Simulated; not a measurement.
# Pd2GaTmPbAuY, PBE: a self-consistent calculation at fixed positions

Program: an electronic-structure code (development build), plane waves with its own PAW datasets. The cell is a stack of two films. It was generated, and needn't be a real material.

## Input

Lengths are in Å, energies in eV and positions fractional. Keys for the starting density, mixing and convergence are left out.

```yaml
crystal:
  lattice:
    - [4.738854, -0.004345, -0.088832]
    - [2.365664, 4.214065, -0.00417]
    - [-0.163658, 0.085616, 8.682101]
  atoms:
    - { symbol: Pd, position: [0.644118, 0.396557, 0.141889] }
    - { symbol: Pd, position: [0.305363, 0.080257, 0.366569] }
    - { symbol: Ga, position: [0.292949, 0.079644, 0.050627] }
    - { symbol: Tm, position: [0.959438, 0.745717, 0.254617] }
    - { symbol: Pb, position: [0.960036, 0.536238, 0.5871] }
    - { symbol: Au, position: [0.310856, 0.849307, 0.683733] }
    - { symbol: "Y", position: [0.669783, 0.181752, 0.819237] }
kpoints:
  mp_grid: { grid: [4, 4, 2], shift: [0.5, 0.0, 0.5] }
magnetization:
  spin_polarized: true
scf:
  occupations: { method: fermi_dirac }
hamiltonian:
  pseudopotentials: { kind: paw }
  xc: pbe
basis:
  ecutwfc: 420
```

## Result

- Free energy: -59547.9158 eV per cell, -8506.8451 eV per atom (its zero depends on the PAW datasets)
- Energy extrapolated to zero smearing: -59547.7446 eV per cell
- Valence electrons: 116
- k-points at the start of the run: 16
- Spin: collinear
- Total spin moment of the cell: about 1.5 μB

Electrons near each atom are the smooth valence density's integral over a sphere (radii in Å: Pd 1.40, Ga 1.40, Tm 1.40, Pb 1.40, Au 1.40, Y 1.40). The spheres may overlap, only waves up to 11 Å⁻¹ are summed, and the values aren't ionic charges. The spin moments are the program's own, from other spheres that don't overlap.

| Atom | Electrons | Spin moment, μB |
|---|---|---|
| Pd 1 | 17.19 | 0.01 |
| Pd 2 | 17.20 | 0.01 |
| Ga 3 | 11.87 | 0.00 |
| Tm 4 | 20.86 | 1.43 |
| Pb 5 | 12.14 | 0.00 |
| Au 6 | 17.90 | 0.00 |
| Y 7 | 8.79 | 0.00 |

Long-wave Fourier components of the smooth valence density, as its integral over the cell times exp(-iG·r), in electrons:

| h k l | d, Å | Re | Im |
|---|---|---|---|
| 0 0 1 | 8.676 | -3.66 | -19.5 |
| 0 0 2 | 4.338 | -24.7 | -19.4 |
| 0 1 0 | 4.216 | 11.8 | 5.39 |
| 1 0 0 | 4.132 | 1.88 | -12.6 |
| 1 1 0 | 4.127 | -7.11 | -9.87 |
| 0 1 1 | 3.821 | -1.98 | -12.4 |
| 1 0 -1 | 3.793 | -17.8 | 20.7 |
| 0 1 -1 | 3.763 | 0.47 | -17.2 |
| 1 1 -1 | 3.761 | 3.53 | -6.51 |
| 1 1 1 | 3.694 | 26.1 | 13.4 |
| 1 0 1 | 3.671 | -6.29 | 2.14 |
| 1 0 -2 | 3.057 | -12.2 | -6.70 |
| 0 1 2 | 3.053 | 5.69 | -2.16 |
| 1 1 -2 | 3.026 | -1.19 | -2.97 |

This state isn't known to be the ground state. An open f shell has many self-consistent states, and a run often ends in a higher one.
